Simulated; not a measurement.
# As4Pa2, PBE: a self-consistent calculation at fixed positions

Program: an electronic-structure code (development build), plane waves with its own PAW datasets. The cell is strained, with displaced atoms. It was generated, and needn't be a real material.

## Input

Lengths are in Å, energies in eV and positions fractional. Keys for the starting density, mixing and convergence are left out.

```yaml
crystal:
  lattice:
    - [3.948645, 0.036671, 0.000361]
    - [0.036671, 4.015616, -3.7e-05]
    - [0.000739, -7.6e-05, 8.290568]
  atoms:
    - { symbol: As, position: [0.996804, 0.518386, 0.32799] }
    - { symbol: As, position: [0.50936, 0.985747, 0.690495] }
    - { symbol: As, position: [0.033774, 0.000343, 0.999102] }
    - { symbol: As, position: [0.482349, 0.506918, 0.012086] }
    - { symbol: Pa, position: [0.046451, 0.501835, 0.78048] }
    - { symbol: Pa, position: [0.511229, 0.987828, 0.244904] }
kpoints:
  mp_grid: { grid: [5, 5, 2], shift: [0.0, 0.0, 0.5] }
magnetization:
  spin_polarized: false
scf:
  occupations: { method: fermi_dirac }
  lower_state_search: "off"
hamiltonian:
  pseudopotentials: { kind: paw }
  xc: pbe
basis:
  ecutwfc: 420
```

## Result

- Free energy: -46723.4582 eV per cell, -7787.2430 eV per atom (its zero depends on the PAW datasets)
- Energy extrapolated to zero smearing: -46723.3958 eV per cell
- Valence electrons: 86
- k-points at the start of the run: 25
- Spin: not polarised

Electrons near each atom are the smooth valence density's integral over a sphere (radii in Å: As 1.40, Pa 1.40). The spheres may overlap, only waves up to 11 Å⁻¹ are summed, and the values aren't ionic charges.

| Atom | Electrons |
|---|---|
| As 1 | 14.21 |
| As 2 | 14.20 |
| As 3 | 14.49 |
| As 4 | 14.52 |
| Pa 5 | 9.94 |
| Pa 6 | 9.84 |

Long-wave Fourier components of the smooth valence density, as its integral over the cell times exp(-iG·r), in electrons:

| h k l | d, Å | Re | Im |
|---|---|---|---|
| 0 0 1 | 8.291 | 18.9 | -0.50 |
| 0 0 2 | 4.145 | -5.95 | 2.44 |
| 0 1 0 | 4.015 | 0.00 | 3.58 |
| 1 0 0 | 3.948 | -0.43 | -4.39 |
| 0 1 -1 | 3.614 | -0.47 | -9.39 |
| 0 1 1 | 3.614 | 0.88 | 8.41 |
| 1 0 1 | 3.565 | 1.31 | -11.8 |
| 1 0 -1 | 3.564 | -2.13 | 3.25 |
| 0 1 -2 | 2.884 | -1.67 | 14.0 |
| 0 1 2 | 2.884 | -2.21 | -16.6 |
| 1 0 2 | 2.859 | 2.76 | 15.5 |
| 1 0 -2 | 2.859 | 1.54 | -21.1 |
| 1 1 0 | 2.841 | -8.26 | 0.44 |
| 1 -1 0 | 2.790 | -7.82 | 1.32 |

This state isn't known to be the ground state.
